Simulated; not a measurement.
# As2Mn2Rb2, a composed functional: a self-consistent calculation at fixed positions

Program: an electronic-structure code (development build), plane waves with its own PAW datasets. The cell is strained, with displaced atoms. It was generated, and needn't be a real material.

## Input

Lengths are in Å, energies in eV and positions fractional. Keys for the starting density, mixing and convergence are left out.

```yaml
crystal:
  lattice:
    - [4.365983, -0.066982, 0.060808]
    - [-0.066982, 4.552773, 0.176246]
    - [0.111445, 0.323011, 7.453749]
  atoms:
    - { symbol: As, position: [0.037145, 0.452989, 0.194062] }
    - { symbol: As, position: [0.499875, 0.988792, 0.829872] }
    - { symbol: Mn, position: [0.969583, 0.967697, 0.957398], spin: 4.5 }
    - { symbol: Mn, position: [0.454261, 0.497739, 0.974109], spin: -4.5 }
    - { symbol: Rb, position: [0.988399, 0.534231, 0.63117] }
    - { symbol: Rb, position: [0.487254, 0.977849, 0.385489] }
kpoints:
  mp_grid: { grid: [4, 4, 3], shift: [0, 0, 0] }
magnetization:
  spin_polarized: true
scf:
  occupations: { method: fermi_dirac, width: 0.0121 }
hamiltonian:
  pseudopotentials: { kind: paw }
  xc: { preset: r2scan0, exx: 0.294 }
basis:
  ecutwfc: 500
```

## Result

- Free energy: -24090.6567 eV per cell, -4015.1094 eV per atom (its zero depends on the PAW datasets)
- Energy extrapolated to zero smearing: -24090.6567 eV per cell
- Valence electrons: 78
- k-points at the start of the run: 26
- Spin: collinear
- Total spin moment of the cell: about 0.0 μB

Electrons near each atom are the smooth valence density's integral over a sphere (radii in Å: As 1.40, Mn 1.40, Rb 1.40). The spheres may overlap, only waves up to 11 Å⁻¹ are summed, and the values aren't ionic charges. The spin moments are the program's own, from other spheres that don't overlap.

| Atom | Electrons | Spin moment, μB |
|---|---|---|
| As 1 | 14.18 | 0.01 |
| As 2 | 14.54 | 0.00 |
| Mn 3 | 14.13 | 4.16 |
| Mn 4 | 14.13 | -4.23 |
| Rb 5 | 7.52 | 0.00 |
| Rb 6 | 7.51 | 0.00 |

Long-wave Fourier components of the smooth valence density, as its integral over the cell times exp(-iG·r), in electrons:

| h k l | d, Å | Re | Im |
|---|---|---|---|
| 0 0 1 | 7.433 | 27.8 | 5.52 |
| 0 1 0 | 4.539 | 0.36 | 1.71 |
| 1 0 0 | 4.363 | -0.07 | -4.06 |
| 0 1 1 | 4.025 | -4.19 | 14.8 |
| 1 0 1 | 3.814 | -4.46 | -14.3 |
| 0 1 -1 | 3.739 | 5.61 | -14.5 |
| 0 0 2 | 3.717 | 5.92 | 11.8 |
| 1 0 -1 | 3.713 | 1.84 | 10.2 |
| 1 -1 0 | 3.197 | -7.61 | 7.87 |
| 1 1 0 | 3.097 | -9.53 | 5.44 |
| 0 1 2 | 3.000 | -1.54 | 28.3 |
| 1 -1 -1 | 2.976 | 12.9 | 1.91 |
| 1 1 1 | 2.941 | 13.7 | 10.8 |
| 1 -1 1 | 2.900 | 21.9 | 8.62 |

This state isn't known to be the ground state.
